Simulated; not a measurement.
# Si4Fe2Er4, PBE: a self-consistent calculation at fixed positions

Program: an electronic-structure code (development build), plane waves with its own PAW datasets. The cell is a known structure type with other elements put in, then strained and with its atoms displaced. It was generated, and needn't be a real material.

## Input

Lengths are in Å, energies in eV and positions fractional. Keys for the starting density, mixing and convergence are left out.

```yaml
crystal:
  lattice:
    - [-0.087274, 4.087238, 0.017629]
    - [5.073885, -2.154671, -0.093729]
    - [-0.333109, 2.015873, -8.422996]
  atoms:
    - { symbol: Si, position: [0.35333, 0.27634, 0.560582] }
    - { symbol: Si, position: [0.668986, 0.729511, 0.433707] }
    - { symbol: Fe, position: [0.280758, 0.919468, 0.365929] }
    - { symbol: Fe, position: [0.744819, 0.083804, 0.628416] }
    - { symbol: Er, position: [0.998955, 0.673902, 0.683498] }
    - { symbol: Er, position: [0.013189, 0.318737, 0.323778] }
    - { symbol: Er, position: [0.201745, 0.27887, 0.89478] }
    - { symbol: Er, position: [0.795873, 0.739493, 0.108567] }
    - { symbol: Si, position: [0.504735, 0.871435, 0.871711] }
    - { symbol: Si, position: [0.50591, 0.127297, 0.121715] }
kpoints:
  mp_grid: { grid: [5, 4, 2], shift: [0.0, 0.0, 0.0] }
magnetization:
  spin_polarized: false
scf:
  occupations: { method: fermi_dirac }
  lower_state_search: "off"
hamiltonian:
  pseudopotentials: { kind: paw }
  xc: pbe
basis:
  ecutwfc: 420
```

## Result

- Free energy: -59853.7348 eV per cell, -5985.3735 eV per atom (its zero depends on the PAW datasets)
- Energy extrapolated to zero smearing: -59852.6536 eV per cell
- Valence electrons: 136
- k-points at the start of the run: 22
- Spin: not polarised

Electrons near each atom are the smooth valence density's integral over a sphere (radii in Å: Si 1.40, Fe 1.40, Er 1.40). The spheres may overlap, only waves up to 11 Å⁻¹ are summed, and the values aren't ionic charges.

| Atom | Electrons |
|---|---|
| Si 1 | 3.75 |
| Si 2 | 3.74 |
| Fe 3 | 16.09 |
| Fe 4 | 16.09 |
| Er 5 | 20.18 |
| Er 6 | 20.20 |
| Er 7 | 20.15 |
| Er 8 | 20.18 |
| Si 9 | 3.66 |
| Si 10 | 3.66 |

Long-wave Fourier components of the smooth valence density, as its integral over the cell times exp(-iG·r), in electrons:

| h k l | d, Å | Re | Im |
|---|---|---|---|
| 0 0 1 | 8.435 | -7.53 | -0.32 |
| 0 1 0 | 5.027 | 6.67 | -0.34 |
| 0 1 -1 | 4.352 | -12.2 | 3.51 |
| 0 1 1 | 4.285 | -7.53 | -1.30 |
| 0 0 2 | 4.218 | -13.5 | 0.89 |
| 1 -1 0 | 3.747 | 2.61 | 3.77 |
| 1 -1 1 | 3.747 | 37.0 | -1.54 |
| 1 0 0 | 3.650 | 33.9 | -0.69 |
| 1 0 1 | 3.630 | -4.52 | 1.77 |
| 0 1 -2 | 3.260 | -29.2 | -0.40 |
| 0 1 2 | 3.203 | 40.3 | -3.40 |
| 1 -1 -1 | 3.173 | 30.3 | 1.07 |
| 1 -1 2 | 3.172 | -0.17 | 0.50 |
| 1 0 -1 | 3.127 | -5.00 | -1.81 |

This state isn't known to be the ground state.
